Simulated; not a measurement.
# Ba2H2Cl2, r2SCAN: a self-consistent calculation at fixed positions

Program: an electronic-structure code (development build), plane waves with its own PAW datasets. The cell matches entry 9009159 of the Crystallography Open Database, at 1.013 times its volume per atom.

## Input

Lengths are in Å, energies in eV and positions fractional. Keys for the starting density, mixing and convergence are left out.

```yaml
crystal:
  lattice:
    - [4.427474, 0.0, 0.0]
    - [0.0, 4.427474, 0.0]
    - [0.0, 0.0, 7.233818]
  atoms:
    - { symbol: Ba, position: [0.0, 0.5, 0.215] }
    - { symbol: Ba, position: [0.5, 0.0, 0.785] }
    - { symbol: H, position: [0.0, 0.0, 0.0] }
    - { symbol: H, position: [0.5, 0.5, 0.0] }
    - { symbol: Cl, position: [0.0, 0.5, 0.65] }
    - { symbol: Cl, position: [0.5, 0.0, 0.35] }
kpoints:
  mp_grid: { grid: [4, 4, 3], shift: [0.0, 0.0, 0.5] }
magnetization:
  spin_polarized: false
scf:
  occupations: { method: fermi_dirac }
  lower_state_search: "off"
hamiltonian:
  pseudopotentials: { kind: paw }
  xc: r2scan
basis:
  ecutwfc: 500
```

## Result

- Free energy: -14138.9744 eV per cell, -2356.4957 eV per atom (its zero depends on the PAW datasets)
- Energy extrapolated to zero smearing: -14138.9744 eV per cell
- Valence electrons: 36
- k-points at the start of the run: 12
- Spin: not polarised

Electrons near each atom are the smooth valence density's integral over a sphere (radii in Å: Ba 1.40, H 0.66, Cl 1.28). The spheres may overlap, only waves up to 11 Å⁻¹ are summed, and the values aren't ionic charges.

| Atom | Electrons |
|---|---|
| Ba 1 | 7.32 |
| Ba 2 | 7.32 |
| H 3 | 0.65 |
| H 4 | 0.65 |
| Cl 5 | 6.25 |
| Cl 6 | 6.25 |

Long-wave Fourier components of the smooth valence density, as its integral over the cell times exp(-iG·r), in electrons:

| h k l | d, Å | Re | Im |
|---|---|---|---|
| 0 0 1 | 7.234 | -1.80 | 0.00 |
| 0 1 1 | 3.776 | 0.00 | 1.96 |
| 0 1 -1 | 3.776 | 0.00 | -1.96 |
| 1 0 1 | 3.776 | 0.00 | -1.96 |
| 1 0 -1 | 3.776 | 0.00 | 1.96 |
| 0 0 2 | 3.617 | -9.07 | 0.00 |
| 1 1 0 | 3.131 | -13.2 | 0.00 |
| 1 -1 0 | 3.131 | -13.2 | 0.00 |
| 1 1 1 | 2.873 | 4.21 | 0.00 |
| 1 1 -1 | 2.873 | 4.21 | 0.00 |
| 1 -1 1 | 2.873 | 4.21 | 0.00 |
| 1 -1 -1 | 2.873 | 4.21 | 0.00 |
| 0 1 2 | 2.801 | 0.00 | 8.59 |
| 0 1 -2 | 2.801 | 0.00 | -8.59 |

This state isn't known to be the ground state.
